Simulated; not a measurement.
# Ge4Cu2Fe4, PBE: a self-consistent calculation at fixed positions

Program: an electronic-structure code (development build), plane waves with its own PAW datasets. The cell is strained, with displaced atoms. It was generated, and needn't be a real material.

## Input

Lengths are in Å, energies in eV and positions fractional. Keys for the starting density, mixing and convergence are left out.

```yaml
crystal:
  lattice:
    - [4.886823, -0.025093, 0.007935]
    - [-0.020012, 3.878773, -0.00457]
    - [0.010803, -0.007802, 6.607764]
  atoms:
    - { symbol: Ge, position: [0.283526, 0.525707, 0.802843] }
    - { symbol: Ge, position: [0.725371, 0.492701, 0.199635] }
    - { symbol: Cu, position: [0.997322, 0.990349, 0.99884] }
    - { symbol: Cu, position: [0.466555, 0.01007, 0.005264] }
    - { symbol: Fe, position: [0.244019, 0.519024, 0.167006] }
    - { symbol: Fe, position: [0.753039, 0.529216, 0.844125] }
    - { symbol: Fe, position: [0.00439, 0.512083, 0.529631] }
    - { symbol: Fe, position: [0.499963, 0.531166, 0.494142] }
    - { symbol: Ge, position: [0.2637, 0.979627, 0.377769] }
    - { symbol: Ge, position: [0.737121, 0.976444, 0.641142] }
kpoints:
  mp_grid: { grid: [4, 5, 3], shift: [0.5, 0.0, 0.0] }
magnetization:
  spin_polarized: false
scf:
  occupations: { method: fermi_dirac }
  lower_state_search: "off"
hamiltonian:
  pseudopotentials: { kind: paw }
  xc: pbe
basis:
  ecutwfc: 420
```

## Result

- Free energy: -48351.5515 eV per cell, -4835.1552 eV per atom (its zero depends on the PAW datasets)
- Energy extrapolated to zero smearing: -48351.3939 eV per cell
- Valence electrons: 158
- k-points at the start of the run: 30
- Spin: not polarised

Electrons near each atom are the smooth valence density's integral over a sphere (radii in Å: Ge 1.40, Cu 1.40, Fe 1.40). The spheres may overlap, only waves up to 11 Å⁻¹ are summed, and the values aren't ionic charges.

| Atom | Electrons |
|---|---|
| Ge 1 | 13.53 |
| Ge 2 | 13.40 |
| Cu 3 | 18.96 |
| Cu 4 | 19.09 |
| Fe 5 | 16.34 |
| Fe 6 | 16.42 |
| Fe 7 | 16.32 |
| Fe 8 | 16.62 |
| Ge 9 | 13.43 |
| Ge 10 | 13.48 |

Long-wave Fourier components of the smooth valence density, as its integral over the cell times exp(-iG·r), in electrons:

| h k l | d, Å | Re | Im |
|---|---|---|---|
| 0 0 1 | 6.608 | 12.8 | 2.15 |
| 1 0 0 | 4.887 | -5.14 | -3.52 |
| 1 0 1 | 3.935 | -16.9 | 1.61 |
| 1 0 -1 | 3.923 | 18.8 | -3.86 |
| 0 1 0 | 3.879 | -19.5 | 11.8 |
| 0 1 -1 | 3.348 | 24.4 | -2.19 |
| 0 1 1 | 3.341 | 18.5 | -3.61 |
| 0 0 2 | 3.304 | 25.1 | -3.09 |
| 1 -1 0 | 3.053 | 0.61 | -2.62 |
| 1 1 0 | 3.023 | 2.29 | -2.60 |
| 1 -1 1 | 2.776 | -10.3 | -3.42 |
| 1 -1 -1 | 2.768 | 14.6 | -8.33 |
| 1 1 1 | 2.749 | -10.0 | -4.52 |
| 1 1 -1 | 2.749 | 14.0 | 5.42 |

This state isn't known to be the ground state.
